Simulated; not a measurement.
# AgEr, a composed functional: a self-consistent calculation at fixed positions

Program: an electronic-structure code (development build), plane waves with its own PAW datasets. The cell is a known structure type with other elements put in, at an estimated volume. It was generated, and needn't be a real material.

## Input

Lengths are in Å, energies in eV and positions fractional. Keys for the starting density, mixing and convergence are left out.

```yaml
crystal:
  lattice:
    - [3.578854, 0.0, 0.0]
    - [0.0, 3.578854, 0.0]
    - [0.0, 0.0, 3.578854]
  atoms:
    - { symbol: Ag, position: [0.0, 0.0, 0.0] }
    - { symbol: Er, position: [0.5, 0.5, 0.5] }
kpoints:
  mp_grid: { grid: [3, 3, 3], shift: [0, 0, 0] }
magnetization:
  spin_polarized: false
scf:
  occupations: { method: fermi_dirac }
hamiltonian:
  pseudopotentials: { kind: paw }
  xc: { exchange: pbesol, correlation: pbesol, exx: { coeff: 0.292 } }
basis:
  ecutwfc: 420
```

## Result

The hybrid ran on the mesh above. Its free energy and density were then corrected to a 5×5×5 mesh, by adding the change that a PBEsol run showed between the two meshes.

- Free energy: -19553.1721 eV per cell, -9776.5861 eV per atom (its zero depends on the PAW datasets)
- Valence electrons: 41
- Spin: not polarised

Electrons near each atom are the smooth valence density's integral over a sphere (radii in Å: Ag 1.40, Er 1.40). The spheres may overlap, only waves up to 11 Å⁻¹ are summed, and the values aren't ionic charges.

| Atom | Electrons |
|---|---|
| Ag 1 | 18.19 |
| Er 2 | 20.07 |

Long-wave Fourier components of the smooth valence density, as its integral over the cell times exp(-iG·r), in electrons:

| h k l | d, Å | Re | Im |
|---|---|---|---|
| 0 0 1 | 3.579 | -1.97 | 0.00 |
| 0 1 0 | 3.579 | -2.00 | 0.00 |
| 1 0 0 | 3.579 | -1.97 | 0.00 |
| 0 1 1 | 2.531 | 23.9 | 0.00 |
| 0 1 -1 | 2.531 | 23.9 | 0.00 |
| 1 0 1 | 2.531 | 23.9 | 0.00 |
| 1 0 -1 | 2.531 | 23.9 | 0.00 |
| 1 1 0 | 2.531 | 23.9 | 0.00 |
| 1 -1 0 | 2.531 | 23.9 | 0.00 |
| 1 1 1 | 2.066 | -2.11 | 0.00 |
| 1 1 -1 | 2.066 | -2.11 | 0.00 |
| 1 -1 1 | 2.066 | -2.11 | 0.00 |
| 1 -1 -1 | 2.066 | -2.11 | 0.00 |
| 0 0 2 | 1.789 | 16.1 | 0.00 |

A later search on this cell and these settings reached a lower state, so the state above isn't the ground state.
